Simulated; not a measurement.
# Tm2B4Co6, PBE +U: a self-consistent calculation at fixed positions

Program: an electronic-structure code (development build), plane waves with its own PAW datasets. The cell matches entry 1510625 of the Crystallography Open Database, at 1.013 times its volume per atom.

## Input

Lengths are in Å, energies in eV and positions fractional. Keys for the starting density, mixing and convergence are left out.

```yaml
crystal:
  lattice:
    - [5.01235044, 0.0, 3.03191464]
    - [-2.50617522, 4.34082001, 0.0]
    - [5.01235044, 0.0, -3.03191464]
  atoms:
    - { symbol: Tm, position: [0.0, 0.0, 0.0], spin: 2.0 }
    - { symbol: Tm, position: [0.5, 0.0, 0.5], spin: 2.0 }
    - { symbol: B, position: [0.16665, 0.6667, 0.16665], spin: 0.0 }
    - { symbol: B, position: [0.66665, 0.6667, 0.66665], spin: 0.0 }
    - { symbol: B, position: [0.3333, 0.3333, 0.3333], spin: 0.0 }
    - { symbol: B, position: [0.8333, 0.3333, 0.8333], spin: 0.0 }
    - { symbol: Co, position: [0.0, 0.0, 0.5], spin: 3.0 }
    - { symbol: Co, position: [0.5, 0.0, 0.0], spin: 3.0 }
    - { symbol: Co, position: [0.0, 0.5, 0.5], spin: 3.0 }
    - { symbol: Co, position: [0.5, 0.5, 0.0], spin: 3.0 }
    - { symbol: Co, position: [0.25, 0.5, 0.75], spin: 3.0 }
    - { symbol: Co, position: [0.75, 0.5, 0.25], spin: 3.0 }
kpoints:
  mp_grid: { grid: [4, 4, 4], shift: [0.0, 0.0, 0.0] }
magnetization:
  spin_polarized: true
scf:
  occupations: { method: fermi_dirac }
  lower_state_search: full
hamiltonian:
  pseudopotentials: { kind: paw }
  xc: pbe
  hubbard:
    projectors: all-electron-ortho-atomic
    sites:
      - { species: Co, l: d, u: 4.35, j: 0.76 }
      - { species: Tm, l: f, u: 5.17, j: 0.65 }
basis:
  ecutwfc: 420
```

## Result

- Free energy: -57192.2325 eV per cell, -4766.0194 eV per atom (its zero depends on the PAW datasets)
- Energy extrapolated to zero smearing: -57192.1505 eV per cell
- Valence electrons: 160
- k-points at the start of the run: 36 (the crystal's symmetry wasn't imposed)
- Spin: collinear
- Total spin moment of the cell: about -2.1 μB

Electrons near each atom are the smooth valence density's integral over a sphere (radii in Å: Tm 1.40, B 1.15, Co 1.39). The spheres may overlap, only waves up to 11 Å⁻¹ are summed, and the values aren't ionic charges. The spin moments are the program's own, from other spheres that don't overlap.

| Atom | Electrons | Spin moment, μB |
|---|---|---|
| Tm 1 | 20.82 | -1.97 |
| Tm 2 | 20.82 | -1.97 |
| B 3 | 2.97 | -0.02 |
| B 4 | 2.97 | -0.02 |
| B 5 | 2.97 | -0.02 |
| B 6 | 2.97 | -0.02 |
| Co 7 | 17.30 | 1.20 |
| Co 8 | 17.30 | 1.21 |
| Co 9 | 17.30 | 1.21 |
| Co 10 | 17.30 | 1.22 |
| Co 11 | 17.28 | -1.31 |
| Co 12 | 17.28 | -1.31 |

Long-wave Fourier components of the smooth valence density, as its integral over the cell times exp(-iG·r), in electrons:

| h k l | d, Å | Re | Im |
|---|---|---|---|
| 1 0 1 | 4.341 | 3.89 | 0.00 |
| 1 -1 1 | 4.341 | 3.96 | 0.00 |
| 0 1 0 | 4.341 | 3.97 | 0.00 |
| 1 0 -1 | 3.032 | -39.0 | 0.00 |
| 2 -1 2 | 2.506 | 8.58 | 0.00 |
| 1 1 1 | 2.506 | 8.58 | 0.00 |
| 1 -2 1 | 2.506 | 8.69 | 0.00 |
| 0 0 2 | 2.486 | 48.2 | 0.00 |
| 0 1 -2 | 2.486 | 48.1 | 0.00 |
| 2 0 0 | 2.486 | 48.2 | 0.00 |
| 2 -1 0 | 2.486 | 48.1 | 0.00 |
| 1 1 -1 | 2.486 | 48.2 | 0.00 |
| 1 -1 -1 | 2.486 | 48.2 | 0.00 |
| 2 0 2 | 2.170 | 84.5 | 0.00 |

This state isn't known to be the ground state. An open f shell has many self-consistent states, and a run often ends in a higher one.
